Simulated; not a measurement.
# Hg2Cs4Se4, r2SCAN: a self-consistent calculation at fixed positions

Program: an electronic-structure code (development build), plane waves with its own PAW datasets. The cell is strained, with displaced atoms. It was generated, and needn't be a real material.

## Input

Lengths are in Å, energies in eV and positions fractional. Keys for the starting density, mixing and convergence are left out.

```yaml
crystal:
  lattice:
    - [8.19881, 0.056054, -0.022122]
    - [0.070745, 10.402562, 0.035186]
    - [-0.012733, 0.016047, 4.748103]
  atoms:
    - { symbol: Hg, position: [0.492259, 0.512395, 0.019906] }
    - { symbol: Hg, position: [0.016083, 0.980912, 0.010638] }
    - { symbol: Cs, position: [0.395261, 0.837391, 0.527016] }
    - { symbol: Cs, position: [0.589109, 0.153609, 0.512102] }
    - { symbol: Cs, position: [0.880511, 0.666282, 0.483399] }
    - { symbol: Cs, position: [0.108349, 0.341688, 0.513975] }
    - { symbol: Se, position: [0.213748, 0.588536, 0.973085] }
    - { symbol: Se, position: [0.794742, 0.393459, 0.955108] }
    - { symbol: Se, position: [0.741652, 0.89665, 0.933071] }
    - { symbol: Se, position: [0.270514, 0.095453, 0.004511] }
kpoints:
  mp_grid: { grid: [3, 2, 4], shift: [0.5, 0.0, 0.5] }
magnetization:
  spin_polarized: false
scf:
  occupations: { method: fermi_dirac }
  lower_state_search: "off"
hamiltonian:
  pseudopotentials: { kind: paw }
  xc: r2scan
basis:
  ecutwfc: 500
```

## Result

- Free energy: -72321.5530 eV per cell, -7232.1553 eV per atom (its zero depends on the PAW datasets)
- Energy extrapolated to zero smearing: -72321.5530 eV per cell
- Valence electrons: 140
- k-points at the start of the run: 12
- Spin: not polarised

Electrons near each atom are the smooth valence density's integral over a sphere (radii in Å: Hg 1.40, Cs 1.40, Se 1.40). The spheres may overlap, only waves up to 11 Å⁻¹ are summed, and the values aren't ionic charges.

| Atom | Electrons |
|---|---|
| Hg 1 | 18.56 |
| Hg 2 | 18.66 |
| Cs 3 | 6.69 |
| Cs 4 | 6.69 |
| Cs 5 | 6.70 |
| Cs 6 | 6.70 |
| Se 7 | 15.05 |
| Se 8 | 14.90 |
| Se 9 | 15.07 |
| Se 10 | 15.08 |

Long-wave Fourier components of the smooth valence density, as its integral over the cell times exp(-iG·r), in electrons:

| h k l | d, Å | Re | Im |
|---|---|---|---|
| 0 1 0 | 10.402 | 0.08 | 3.38 |
| 1 0 0 | 8.198 | 3.90 | -3.02 |
| 1 1 0 | 6.482 | 13.9 | 0.25 |
| 1 -1 0 | 6.396 | 17.1 | -0.89 |
| 0 2 0 | 5.201 | 41.1 | 2.93 |
| 0 0 1 | 4.748 | 63.1 | 9.39 |
| 1 2 0 | 4.419 | -36.9 | 2.60 |
| 1 -2 0 | 4.365 | 38.5 | -15.1 |
| 0 1 1 | 4.330 | -2.33 | 2.55 |
| 0 1 -1 | 4.308 | 1.02 | 0.91 |
| 1 0 -1 | 4.118 | 10.9 | -4.80 |
| 2 0 0 | 4.099 | -13.7 | 1.99 |
| 1 0 1 | 4.099 | -1.66 | -2.52 |
| 2 1 0 | 3.832 | -6.05 | -1.54 |

This state isn't known to be the ground state.
